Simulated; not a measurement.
# ZrYbBi2O4, revPBE: a self-consistent calculation at fixed positions

Program: an electronic-structure code (development build), plane waves with its own PAW datasets. The cell is a known structure type with other elements put in, at an estimated volume. It was generated, and needn't be a real material.

## Input

Lengths are in Å, energies in eV and positions fractional. Keys for the starting density, mixing and convergence are left out.

```yaml
crystal:
  lattice:
    - [3.610196, 0.0, 0.0]
    - [0.0, 3.610196, 0.0]
    - [0.0, 0.0, 8.895522]
  atoms:
    - { symbol: Zr, position: [0.0, 0.0, 0.5] }
    - { symbol: Yb, position: [0.0, 0.0, 0.0] }
    - { symbol: Bi, position: [0.5, 0.5, 0.7429] }
    - { symbol: Bi, position: [0.5, 0.5, 0.2571] }
    - { symbol: O, position: [0.5, 0.0, 0.862] }
    - { symbol: O, position: [0.0, 0.5, 0.862] }
    - { symbol: O, position: [0.5, 0.0, 0.138] }
    - { symbol: O, position: [0.0, 0.5, 0.138] }
kpoints:
  mp_grid: { grid: [5, 5, 2], shift: [0.0, 0.0, 0.0] }
magnetization:
  spin_polarized: false
scf:
  occupations: { method: fermi_dirac }
  lower_state_search: "off"
hamiltonian:
  pseudopotentials: { kind: paw }
  xc: revpbe
basis:
  ecutwfc: 420
```

## Result

- Free energy: -45078.2399 eV per cell, -5634.7800 eV per atom (its zero depends on the PAW datasets)
- Energy extrapolated to zero smearing: -45078.0979 eV per cell
- Valence electrons: 90
- k-points at the start of the run: 12
- Spin: not polarised

Electrons near each atom are the smooth valence density's integral over a sphere (radii in Å: Zr 1.40, Yb 1.40, Bi 1.40, O 0.95). The spheres may overlap, only waves up to 11 Å⁻¹ are summed, and the values aren't ionic charges.

| Atom | Electrons |
|---|---|
| Zr 1 | 9.93 |
| Yb 2 | 22.72 |
| Bi 3 | 13.17 |
| Bi 4 | 13.17 |
| O 5 | 5.87 |
| O 6 | 5.87 |
| O 7 | 5.87 |
| O 8 | 5.87 |

Long-wave Fourier components of the smooth valence density, as its integral over the cell times exp(-iG·r), in electrons:

| h k l | d, Å | Re | Im |
|---|---|---|---|
| 0 0 1 | 8.896 | 25.7 | 0.00 |
| 0 0 2 | 4.448 | 3.29 | 0.00 |
| 0 1 0 | 3.610 | 6.69 | 0.00 |
| 1 0 0 | 3.610 | 6.69 | 0.00 |
| 0 1 1 | 3.345 | 11.8 | 0.00 |
| 0 1 -1 | 3.345 | 11.8 | 0.00 |
| 1 0 1 | 3.345 | 11.8 | 0.00 |
| 1 0 -1 | 3.345 | 11.8 | 0.00 |
| 0 0 3 | 2.965 | -2.69 | 0.00 |
| 0 1 2 | 2.803 | 35.8 | 0.00 |
| 0 1 -2 | 2.803 | 35.8 | 0.00 |
| 1 0 2 | 2.803 | 35.8 | 0.00 |
| 1 0 -2 | 2.803 | 35.8 | 0.00 |
| 1 1 0 | 2.553 | 16.2 | 0.00 |

This state isn't known to be the ground state.
